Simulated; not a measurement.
# Tm2Te6, LDA: a self-consistent calculation at fixed positions

Program: an electronic-structure code (development build), plane waves with its own PAW datasets. The cell is a crystal's, with a point defect. It was generated, and needn't be a real material.

## Input

Lengths are in Å, energies in eV and positions fractional. Keys for the starting density, mixing and convergence are left out.

```yaml
crystal:
  lattice:
    - [4.268946, -0.012157, -0.004584]
    - [2.170318, -12.70715, -0.026238]
    - [0.004593, -0.008138, -4.242851]
  atoms:
    - { symbol: Tm, position: [0.147949, 0.663758, 0.747789] }
    - { symbol: Te, position: [0.836704, 0.3421, 0.205922] }
    - { symbol: Te, position: [0.25145, 0.413644, 0.746321] }
    - { symbol: Tm, position: [0.696029, 0.577115, 0.261064] }
    - { symbol: Te, position: [0.442437, 0.142216, 0.256355] }
    - { symbol: Te, position: [0.55042, 0.854762, 0.750206] }
    - { symbol: Te, position: [0.053894, 0.858214, 0.279257] }
    - { symbol: Te, position: [0.913632, 0.14054, 0.763626] }
kpoints:
  mp_grid: { grid: [4, 2, 4], shift: [0.5, 0.5, 0.5] }
magnetization:
  spin_polarized: false
scf:
  occupations: { method: fermi_dirac }
  lower_state_search: "off"
hamiltonian:
  pseudopotentials: { kind: paw }
  xc: lda
basis:
  ecutwfc: 420
```

## Result

- Free energy: -66328.7691 eV per cell, -8291.0961 eV per atom (its zero depends on the PAW datasets)
- Energy extrapolated to zero smearing: -66328.3973 eV per cell
- Valence electrons: 142
- k-points at the start of the run: 16
- Spin: not polarised

Electrons near each atom are the smooth valence density's integral over a sphere (radii in Å: Tm 1.40, Te 1.40). The spheres may overlap, only waves up to 11 Å⁻¹ are summed, and the values aren't ionic charges.

| Atom | Electrons |
|---|---|
| Tm 1 | 21.01 |
| Te 2 | 14.07 |
| Te 3 | 14.07 |
| Tm 4 | 20.96 |
| Te 5 | 14.06 |
| Te 6 | 14.10 |
| Te 7 | 14.10 |
| Te 8 | 14.06 |

Long-wave Fourier components of the smooth valence density, as its integral over the cell times exp(-iG·r), in electrons:

| h k l | d, Å | Re | Im |
|---|---|---|---|
| 0 1 0 | 12.701 | -14.4 | 8.91 |
| 0 2 0 | 6.350 | -9.10 | -10.5 |
| 0 0 1 | 4.243 | -0.20 | 0.72 |
| 0 3 0 | 4.234 | -13.9 | 4.70 |
| 1 1 0 | 4.214 | 4.66 | 0.04 |
| 1 0 0 | 4.206 | 9.95 | 2.51 |
| 0 1 1 | 4.029 | -12.1 | -2.53 |
| 0 1 -1 | 4.020 | 9.69 | -8.15 |
| 1 2 0 | 3.821 | -5.46 | 8.24 |
| 1 -1 0 | 3.803 | -11.8 | -4.27 |
| 0 2 1 | 3.534 | -0.52 | -7.67 |
| 0 2 -1 | 3.522 | -2.50 | 10.2 |
| 1 3 0 | 3.277 | -5.42 | -13.5 |
| 1 -2 0 | 3.259 | -13.1 | 5.36 |

This state isn't known to be the ground state.
